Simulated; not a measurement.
# Ge4Ca2Pb4, PBE0: a self-consistent calculation at fixed positions

Program: an electronic-structure code (development build), plane waves with its own PAW datasets. The cell is a known structure type with other elements put in, at an estimated volume. It was generated, and needn't be a real material.

## Input

Lengths are in Å, energies in eV and positions fractional. Keys for the starting density, mixing and convergence are left out.

```yaml
crystal:
  lattice:
    - [4.735418, 0.0, 0.0]
    - [0.0, 4.735418, 0.0]
    - [0.0, 0.0, 11.68541]
  atoms:
    - { symbol: Ge, position: [0.25, 0.25, 0.368] }
    - { symbol: Ge, position: [0.75, 0.75, 0.632] }
    - { symbol: Ca, position: [0.25, 0.25, 0.749] }
    - { symbol: Ca, position: [0.75, 0.75, 0.251] }
    - { symbol: Pb, position: [0.25, 0.25, 0.108] }
    - { symbol: Pb, position: [0.75, 0.75, 0.892] }
    - { symbol: Ge, position: [0.75, 0.25, 0.0] }
    - { symbol: Ge, position: [0.25, 0.75, 0.0] }
    - { symbol: Pb, position: [0.75, 0.25, 0.5] }
    - { symbol: Pb, position: [0.25, 0.75, 0.5] }
kpoints:
  mp_grid: { grid: [2, 2, 1], shift: [0, 0, 0] }
magnetization:
  spin_polarized: false
scf:
  occupations: { method: gaussian, width: 0.027 }
hamiltonian:
  pseudopotentials: { kind: paw }
  xc: pbe0
basis:
  ecutwfc: 420
```

## Result

The hybrid ran on the mesh above. Its free energy and density were then corrected to a 4×4×2 mesh, by adding the change that a PBE run showed between the two meshes.

- Free energy: -68445.2705 eV per cell, -6844.5271 eV per atom (its zero depends on the PAW datasets)
- Valence electrons: 132
- k-points at the start of the run: 3
- Spin: not polarised

Electrons near each atom are the smooth valence density's integral over a sphere (radii in Å: Ge 1.40, Ca 1.40, Pb 1.40). The spheres may overlap, only waves up to 11 Å⁻¹ are summed, and the values aren't ionic charges.

| Atom | Electrons |
|---|---|
| Ge 1 | 12.85 |
| Ge 2 | 12.85 |
| Ca 3 | 8.26 |
| Ca 4 | 8.26 |
| Pb 5 | 12.27 |
| Pb 6 | 12.27 |
| Ge 7 | 13.00 |
| Ge 8 | 13.00 |
| Pb 9 | 12.15 |
| Pb 10 | 12.15 |

Long-wave Fourier components of the smooth valence density, as its integral over the cell times exp(-iG·r), in electrons:

| h k l | d, Å | Re | Im |
|---|---|---|---|
| 0 0 1 | 11.685 | 2.78 | 0.00 |
| 0 0 2 | 5.843 | 34.6 | 0.00 |
| 0 1 1 | 4.389 | -15.7 | 0.00 |
| 0 1 -1 | 4.389 | 15.7 | 0.00 |
| 1 0 1 | 4.389 | -15.7 | 0.00 |
| 1 0 -1 | 4.389 | 15.7 | 0.00 |
| 0 0 3 | 3.895 | 12.5 | 0.00 |
| 0 1 2 | 3.679 | 3.59 | 0.00 |
| 0 1 -2 | 3.679 | -3.59 | 0.00 |
| 1 0 2 | 3.679 | 3.59 | 0.00 |
| 1 0 -2 | 3.679 | -3.59 | 0.00 |
| 1 1 0 | 3.348 | -11.9 | 0.00 |
| 1 -1 0 | 3.348 | 11.9 | 0.00 |
| 1 1 1 | 3.219 | 5.16 | 0.00 |

This state isn't known to be the ground state.
